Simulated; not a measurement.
# Ru2, r2SCAN: a self-consistent calculation at fixed positions

Program: an electronic-structure code (development build), plane waves with its own PAW datasets. The cell is a known structure type with other elements put in, then strained and with its atoms displaced. It was generated, and needn't be a real material.

## Input

Lengths are in Å, energies in eV and positions fractional. Keys for the starting density, mixing and convergence are left out.

```yaml
crystal:
  lattice:
    - [1.396775, 2.376381, -0.005428]
    - [-1.385883, 2.370093, -0.001402]
    - [-0.006361, -0.006231, 4.332566]
  atoms:
    - { symbol: Ru, position: [0.323099, 0.303946, 0.225667] }
    - { symbol: Ru, position: [0.636783, 0.744775, 0.738605] }
kpoints:
  mp_grid: { grid: [7, 7, 4], shift: [0.0, 0.0, 0.0] }
magnetization:
  spin_polarized: false
scf:
  occupations: { method: fermi_dirac }
  lower_state_search: "off"
hamiltonian:
  pseudopotentials: { kind: paw }
  xc: r2scan
basis:
  ecutwfc: 500
```

## Result

- Free energy: -11781.1045 eV per cell, -5890.5522 eV per atom (its zero depends on the PAW datasets)
- Energy extrapolated to zero smearing: -11781.0639 eV per cell
- Valence electrons: 32
- k-points at the start of the run: 99
- Spin: not polarised

Electrons near each atom are the smooth valence density's integral over a sphere (radii in Å: Ru 1.40). The spheres may overlap, only waves up to 11 Å⁻¹ are summed, and the values aren't ionic charges.

| Atom | Electrons |
|---|---|
| Ru 1 | 15.30 |
| Ru 2 | 15.30 |

Long-wave Fourier components of the smooth valence density, as its integral over the cell times exp(-iG·r), in electrons:

| h k l | d, Å | Re | Im |
|---|---|---|---|
| 0 0 1 | 4.332 | 1.00 | 0.11 |
| 1 0 0 | 2.405 | -8.26 | -1.05 |
| 0 1 0 | 2.396 | -2.71 | 0.42 |
| 1 1 0 | 2.373 | -10.6 | 0.29 |
| 0 0 2 | 2.166 | -12.6 | -2.89 |
| 1 0 -1 | 2.107 | 10.1 | 0.14 |
| 1 0 1 | 2.099 | -10.3 | -2.50 |
| 0 1 1 | 2.098 | -12.2 | 0.50 |
| 0 1 -1 | 2.096 | 11.6 | -3.16 |
| 1 1 -1 | 2.084 | -8.79 | 1.23 |
| 1 1 1 | 2.079 | 8.09 | 0.69 |
| 1 0 -2 | 1.613 | 4.58 | -0.45 |
| 0 1 2 | 1.608 | 0.82 | 0.06 |
| 1 0 2 | 1.607 | 3.34 | 1.22 |

This state isn't known to be the ground state.
